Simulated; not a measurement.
# Cu2N2, PBE: a self-consistent calculation at fixed positions

Program: an electronic-structure code (development build), plane waves with its own PAW datasets. The cell is a known structure type with other elements put in, at an estimated volume. It was generated, and needn't be a real material.

## Input

Lengths are in Å, energies in eV and positions fractional. Keys for the starting density, mixing and convergence are left out.

```yaml
crystal:
  lattice:
    - [3.15066552, 0.0, 0.0]
    - [-1.57533276, 2.72855693, 0.0]
    - [0.0, 0.0, 5.0434804]
  atoms:
    - { symbol: Cu, position: [0.3333, 0.6667, 0.0], spin: 1, spin_axis: [1.0, 0.0, 0.0] }
    - { symbol: Cu, position: [0.6666, 0.3333, 0.5], spin: 1, spin_axis: [1.0, 0.0, 0.0] }
    - { symbol: "N", position: [0.3333, 0.6667, 0.3821] }
    - { symbol: "N", position: [0.6666, 0.3333, 0.8821] }
kpoints:
  mp_grid: { grid: [7, 7, 4], shift: [0.0, 0.0, 0.0] }
magnetization:
  noncollinear: true
  spin_orbit: false
  spin_spiral: { q: [0.373, -0.299, -0.266] }
scf:
  occupations: { method: fermi_dirac, width: 0.0465 }
hamiltonian:
  pseudopotentials: { kind: paw }
  xc: pbe
basis:
  ecutwfc: 420
```

## Result

- Free energy: -14014.2843 eV per cell, -3503.5711 eV per atom (its zero depends on the PAW datasets)
- Energy extrapolated to zero smearing: -14014.2711 eV per cell
- Valence electrons: 48
- k-points at the start of the run: 99
- Spin: spinor wavefunctions, with every site's spin moment under 0.01 μB

Electrons near each atom are the smooth valence density's integral over a sphere (radii in Å: Cu 1.40, N 1.02). The spheres may overlap, only waves up to 11 Å⁻¹ are summed, and the values aren't ionic charges.

| Atom | Electrons |
|---|---|
| Cu 1 | 19.48 |
| Cu 2 | 19.48 |
| N 3 | 4.80 |
| N 4 | 4.80 |

Long-wave Fourier components of the smooth valence density, as its integral over the cell times exp(-iG·r), in electrons:

| h k l | d, Å | Re | Im |
|---|---|---|---|
| 0 1 0 | 2.729 | -16.9 | 0.00 |
| 1 0 0 | 2.729 | -16.9 | -0.01 |
| 1 -1 0 | 2.729 | -16.9 | -0.01 |
| 0 0 2 | 2.522 | 26.9 | 5.67 |
| 0 1 1 | 2.400 | 3.12 | 18.8 |
| 0 1 -1 | 2.400 | -3.12 | 18.8 |
| 1 0 1 | 2.400 | -3.12 | -18.8 |
| 1 0 -1 | 2.400 | 3.13 | -18.8 |
| 1 -1 1 | 2.400 | 3.12 | 18.8 |
| 1 -1 -1 | 2.400 | -3.13 | 18.8 |
| 0 1 2 | 1.852 | -10.8 | -1.71 |
| 0 1 -2 | 1.852 | -10.8 | 1.71 |
| 1 0 2 | 1.852 | -10.8 | -1.71 |
| 1 0 -2 | 1.852 | -10.8 | 1.71 |

This state isn't known to be the ground state.
